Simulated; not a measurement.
# InSb4S8Br2, a composed functional: a self-consistent calculation at fixed positions

Program: an electronic-structure code (development build), plane waves with its own PAW datasets. The cell is a crystal's, with a point defect. It was generated, and needn't be a real material.

## Input

Lengths are in Å, energies in eV and positions fractional. Keys for the starting density, mixing and convergence are left out.

```yaml
crystal:
  lattice:
    - [0.023845, 3.855021, 0.070367]
    - [9.967752, -1.865301, -0.030024]
    - [-4.358188, 1.714963, -10.33728]
  atoms:
    - { symbol: In, position: [0.664965, 0.882281, 0.567874] }
    - { symbol: Sb, position: [0.028308, 0.317203, 0.233799] }
    - { symbol: Sb, position: [0.937795, 0.678157, 0.782087] }
    - { symbol: Sb, position: [0.769703, 0.345633, 0.913785] }
    - { symbol: Sb, position: [0.34088, 0.699349, 0.114106] }
    - { symbol: S, position: [0.253971, 0.106562, 0.666524] }
    - { symbol: S, position: [0.793632, 0.91267, 0.353565] }
    - { symbol: S, position: [0.319343, 0.488589, 0.85288] }
    - { symbol: S, position: [0.757724, 0.489921, 0.138448] }
    - { symbol: S, position: [0.174149, 0.190576, 0.967554] }
    - { symbol: S, position: [0.89492, 0.80678, 0.005533] }
    - { symbol: S, position: [0.519999, 0.115284, 0.185771] }
    - { symbol: S, position: [0.550312, 0.863879, 0.791593] }
    - { symbol: Br, position: [0.917206, 0.311474, 0.551798] }
    - { symbol: Br, position: [0.041202, 0.650748, 0.47971] }
kpoints:
  mp_grid: { grid: [5, 2, 2], shift: [0.0, 0.0, 0.5] }
magnetization:
  spin_polarized: false
scf:
  occupations: { method: fermi_dirac }
  lower_state_search: "off"
hamiltonian:
  pseudopotentials: { kind: paw }
  xc:
    exchange: { pbe: { weight: 1.0, kappa: 0.783, mu: 0.145 } }
    correlation: lda
basis:
  ecutwfc: 420
```

## Result

- Free energy: -44287.2328 eV per cell, -2952.4822 eV per atom (its zero depends on the PAW datasets)
- Energy extrapolated to zero smearing: -44287.0415 eV per cell
- Valence electrons: 135
- k-points at the start of the run: 10
- Spin: not polarised

Electrons near each atom are the smooth valence density's integral over a sphere (radii in Å: In 1.40, Sb 1.40, S 1.32, Br 1.40). The spheres may overlap, only waves up to 11 Å⁻¹ are summed, and the values aren't ionic charges.

| Atom | Electrons |
|---|---|
| In 1 | 11.32 |
| Sb 2 | 12.84 |
| Sb 3 | 13.02 |
| Sb 4 | 13.06 |
| Sb 5 | 12.79 |
| S 6 | 5.00 |
| S 7 | 5.03 |
| S 8 | 5.30 |
| S 9 | 5.37 |
| S 10 | 5.16 |
| S 11 | 5.38 |
| S 12 | 5.10 |
| S 13 | 5.25 |
| Br 14 | 5.88 |
| Br 15 | 6.08 |

Long-wave Fourier components of the smooth valence density, as its integral over the cell times exp(-iG·r), in electrons:

| h k l | d, Å | Re | Im |
|---|---|---|---|
| 0 0 1 | 10.365 | 18.6 | 5.87 |
| 0 1 0 | 9.195 | -11.4 | 8.06 |
| 0 1 -1 | 8.777 | -7.36 | -7.89 |
| 0 1 1 | 5.843 | -28.3 | -4.12 |
| 0 1 -2 | 5.526 | -4.40 | 11.4 |
| 0 0 2 | 5.183 | -3.26 | -7.82 |
| 0 2 -1 | 4.981 | -12.4 | -6.69 |
| 0 2 0 | 4.597 | -27.1 | 12.7 |
| 0 2 -2 | 4.388 | 9.60 | 4.38 |
| 0 1 2 | 3.911 | 11.7 | -4.70 |
| 1 0 0 | 3.786 | 15.3 | 13.1 |
| 0 1 -3 | 3.749 | -20.1 | -10.7 |
| 1 -1 1 | 3.741 | 11.4 | -3.71 |
| 0 2 1 | 3.703 | -9.31 | -2.26 |

This state isn't known to be the ground state.
